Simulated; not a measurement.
# MoAl15N16, r2SCAN +U: a self-consistent calculation at fixed positions

Program: an electronic-structure code (development build), plane waves with its own PAW datasets. The cell is a slab in vacuum. It was generated, and needn't be a real material.

## Input

Lengths are in Å, energies in eV and positions fractional. Keys for the starting density, mixing and convergence are left out.

```yaml
crystal:
  lattice:
    - [12.41589819, 0.0, 0.0]
    - [-6.20794909, 10.75248324, 0.0]
    - [0.0, 0.0, 12.0]
  atoms:
    - { symbol: Mo, position: [0.0, 0.0, 0.5], spin: 1.0 }
    - { symbol: Al, position: [0.0, 0.25, 0.5] }
    - { symbol: Al, position: [0.0, 0.5, 0.5] }
    - { symbol: Al, position: [0.0, 0.75, 0.5] }
    - { symbol: Al, position: [0.25, 0.0, 0.5] }
    - { symbol: Al, position: [0.25, 0.25, 0.5] }
    - { symbol: Al, position: [0.25, 0.5, 0.5] }
    - { symbol: Al, position: [0.25, 0.75, 0.5] }
    - { symbol: Al, position: [0.5, 0.0, 0.5] }
    - { symbol: Al, position: [0.5, 0.25, 0.5] }
    - { symbol: Al, position: [0.5, 0.5, 0.5] }
    - { symbol: Al, position: [0.5, 0.75, 0.5] }
    - { symbol: Al, position: [0.75, 0.0, 0.5] }
    - { symbol: Al, position: [0.75, 0.25, 0.5] }
    - { symbol: Al, position: [0.75, 0.5, 0.5] }
    - { symbol: Al, position: [0.75, 0.75, 0.5] }
    - { symbol: "N", position: [0.083333333, 0.166666667, 0.5] }
    - { symbol: "N", position: [0.083333333, 0.416666667, 0.5] }
    - { symbol: "N", position: [0.083333333, 0.666666667, 0.5] }
    - { symbol: "N", position: [0.083333333, 0.916666667, 0.5] }
    - { symbol: "N", position: [0.333333333, 0.166666667, 0.5] }
    - { symbol: "N", position: [0.333333333, 0.416666667, 0.5] }
    - { symbol: "N", position: [0.333333333, 0.666666667, 0.5] }
    - { symbol: "N", position: [0.333333333, 0.916666667, 0.5] }
    - { symbol: "N", position: [0.583333333, 0.166666667, 0.5] }
    - { symbol: "N", position: [0.583333333, 0.416666667, 0.5] }
    - { symbol: "N", position: [0.583333333, 0.666666667, 0.5] }
    - { symbol: "N", position: [0.583333333, 0.916666667, 0.5] }
    - { symbol: "N", position: [0.833333333, 0.166666667, 0.5] }
    - { symbol: "N", position: [0.833333333, 0.416666667, 0.5] }
    - { symbol: "N", position: [0.833333333, 0.666666667, 0.5] }
    - { symbol: "N", position: [0.833333333, 0.916666667, 0.5] }
kpoints:
  mp_grid: { grid: [2, 2, 1], shift: [0.0, 0.0, 0.0] }
magnetization:
  spin_polarized: true
scf:
  occupations: { method: fermi_dirac }
hamiltonian:
  pseudopotentials: { kind: paw }
  xc: r2scan
  hubbard:
    projectors: all-electron-ortho-atomic
    sites: [{ species: Mo, l: d, u_eff: 6.05 }]
basis:
  ecutwfc: 500
total_charge: 2
```

## Result

- Free energy: -19249.7118 eV per cell, -601.5535 eV per atom (its zero depends on the PAW datasets)
- Energy extrapolated to zero smearing: -19249.6926 eV per cell
- Valence electrons: 137
- k-points at the start of the run: 2
- Spin: collinear
- Total spin moment of the cell: about 1.1 μB

Electrons near each atom are the smooth valence density's integral over a sphere (radii in Å: Mo 1.40, Al 1.40, N 1.02). The spheres may overlap, only waves up to 11 Å⁻¹ are summed, and the values aren't ionic charges. The spin moments are the program's own, from other spheres that don't overlap.

| Atom | Electrons | Spin moment, μB |
|---|---|---|
| Mo 1 | 13.67 | 0.62 |
| Al 2 | 3.44 | 0.00 |
| Al 3 | 3.44 | 0.00 |
| Al 4 | 3.44 | 0.00 |
| Al 5 | 3.44 | 0.00 |
| Al 6 | 3.44 | 0.00 |
| Al 7 | 3.45 | 0.00 |
| Al 8 | 3.45 | 0.00 |
| Al 9 | 3.44 | 0.00 |
| Al 10 | 3.43 | 0.00 |
| Al 11 | 3.44 | 0.00 |
| Al 12 | 3.45 | 0.00 |
| Al 13 | 3.44 | 0.00 |
| Al 14 | 3.43 | 0.00 |
| Al 15 | 3.43 | 0.00 |
| Al 16 | 3.44 | 0.00 |
| N 17 | 5.30 | -0.14 |
| N 18 | 5.16 | -0.01 |
| N 19 | 5.16 | -0.01 |
| N 20 | 5.30 | -0.14 |
| N 21 | 5.16 | 0.00 |
| N 22 | 5.16 | -0.01 |
| N 23 | 5.16 | -0.01 |
| N 24 | 5.16 | -0.01 |
| N 25 | 5.16 | 0.00 |
| N 26 | 5.16 | 0.00 |
| N 27 | 5.16 | -0.01 |
| N 28 | 5.16 | -0.01 |
| N 29 | 5.16 | 0.00 |
| N 30 | 5.16 | 0.00 |
| N 31 | 5.16 | 0.00 |
| N 32 | 5.30 | -0.14 |

Eigenvalues of the Hubbard occupation matrices (spin up; spin down):

- Mo 1 4d: 0.46 0.46 0.51 0.51 0.91; 0.14 0.23 0.23 0.40 0.40

Long-wave Fourier components of the smooth valence density, as its integral over the cell times exp(-iG·r), in electrons:

| h k l | d, Å | Re | Im |
|---|---|---|---|
| 0 0 1 | 12.000 | -131 | 0.00 |
| 0 1 0 | 10.752 | 10.1 | -0.04 |
| 1 0 0 | 10.752 | 10.1 | 0.04 |
| 1 -1 0 | 10.752 | 10.1 | -0.04 |
| 0 1 1 | 8.008 | -9.81 | 0.03 |
| 0 1 -1 | 8.008 | -9.81 | 0.03 |
| 1 0 1 | 8.008 | -9.81 | -0.03 |
| 1 0 -1 | 8.008 | -9.81 | -0.03 |
| 1 -1 1 | 8.008 | -9.81 | 0.03 |
| 1 -1 -1 | 8.008 | -9.81 | 0.03 |
| 1 1 0 | 6.208 | 9.62 | 0.00 |
| 1 -2 0 | 6.208 | 9.62 | 0.00 |
| 2 -1 0 | 6.208 | 9.62 | 0.00 |
| 0 0 2 | 6.000 | 115 | 0.00 |

This state isn't known to be the ground state.
